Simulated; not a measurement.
# F6NaRb2, PBE: a self-consistent calculation at fixed positions

Program: an electronic-structure code (development build), plane waves with its own PAW datasets. The cell is a crystal's, with a point defect. It was generated, and needn't be a real material.

## Input

Lengths are in Å, energies in eV and positions fractional. Keys for the starting density, mixing and convergence are left out.

```yaml
crystal:
  lattice:
    - [-0.014759, 4.252546, 4.292955]
    - [4.199367, 0.038807, 4.239389]
    - [4.250267, 4.24988, -0.012093]
  atoms:
    - { symbol: F, position: [0.742186, 0.291597, 0.201921] }
    - { symbol: F, position: [0.225759, 0.765064, 0.222349] }
    - { symbol: F, position: [0.209116, 0.754643, 0.805741] }
    - { symbol: F, position: [0.697979, 0.278889, 0.771425] }
    - { symbol: F, position: [0.233491, 0.205399, 0.814847] }
    - { symbol: F, position: [0.730968, 0.769685, 0.26915] }
    - { symbol: Na, position: [0.509861, 0.462241, 0.521391] }
    - { symbol: Rb, position: [0.239088, 0.268857, 0.243296] }
    - { symbol: Rb, position: [0.784754, 0.787017, 0.720846] }
kpoints:
  mp_grid: { grid: [4, 4, 4], shift: [0.5, 0.5, 0.0] }
magnetization:
  spin_polarized: false
scf:
  occupations: { method: fermi_dirac }
  lower_state_search: "off"
hamiltonian:
  pseudopotentials: { kind: paw }
  xc: pbe
basis:
  ecutwfc: 420
```

## Result

- Free energy: -12868.4663 eV per cell, -1429.8296 eV per atom (its zero depends on the PAW datasets)
- Energy extrapolated to zero smearing: -12868.1333 eV per cell
- Valence electrons: 69
- k-points at the start of the run: 32
- Spin: not polarised

Electrons near each atom are the smooth valence density's integral over a sphere (radii in Å: F 0.96, Na 1.40, Rb 1.40). The spheres may overlap, only waves up to 11 Å⁻¹ are summed, and the values aren't ionic charges.

| Atom | Electrons |
|---|---|
| F 1 | 6.50 |
| F 2 | 6.46 |
| F 3 | 6.47 |
| F 4 | 6.55 |
| F 5 | 6.48 |
| F 6 | 6.49 |
| Na 7 | 8.82 |
| Rb 8 | 7.47 |
| Rb 9 | 7.46 |

Long-wave Fourier components of the smooth valence density, as its integral over the cell times exp(-iG·r), in electrons:

| h k l | d, Å | Re | Im |
|---|---|---|---|
| 1 0 0 | 4.929 | -5.75 | 0.35 |
| 0 0 1 | 4.925 | -0.62 | 0.40 |
| 1 1 1 | 4.907 | -5.91 | 0.08 |
| 0 1 0 | 4.847 | -6.22 | -1.50 |
| 1 1 0 | 4.272 | 8.77 | 3.20 |
| 0 1 1 | 4.232 | 8.12 | -0.20 |
| 1 0 1 | 4.231 | 7.87 | -5.39 |
| 1 0 -1 | 3.030 | 5.34 | -4.44 |
| 2 1 1 | 3.021 | 4.39 | -4.63 |
| 1 1 2 | 3.005 | 4.94 | -5.50 |
| 0 1 -1 | 2.991 | 3.57 | -2.87 |
| 1 2 1 | 2.983 | 3.74 | 0.83 |
| 1 -1 0 | 2.979 | 4.88 | -7.93 |
| 2 1 0 | 2.587 | -8.24 | -0.37 |

This state isn't known to be the ground state.
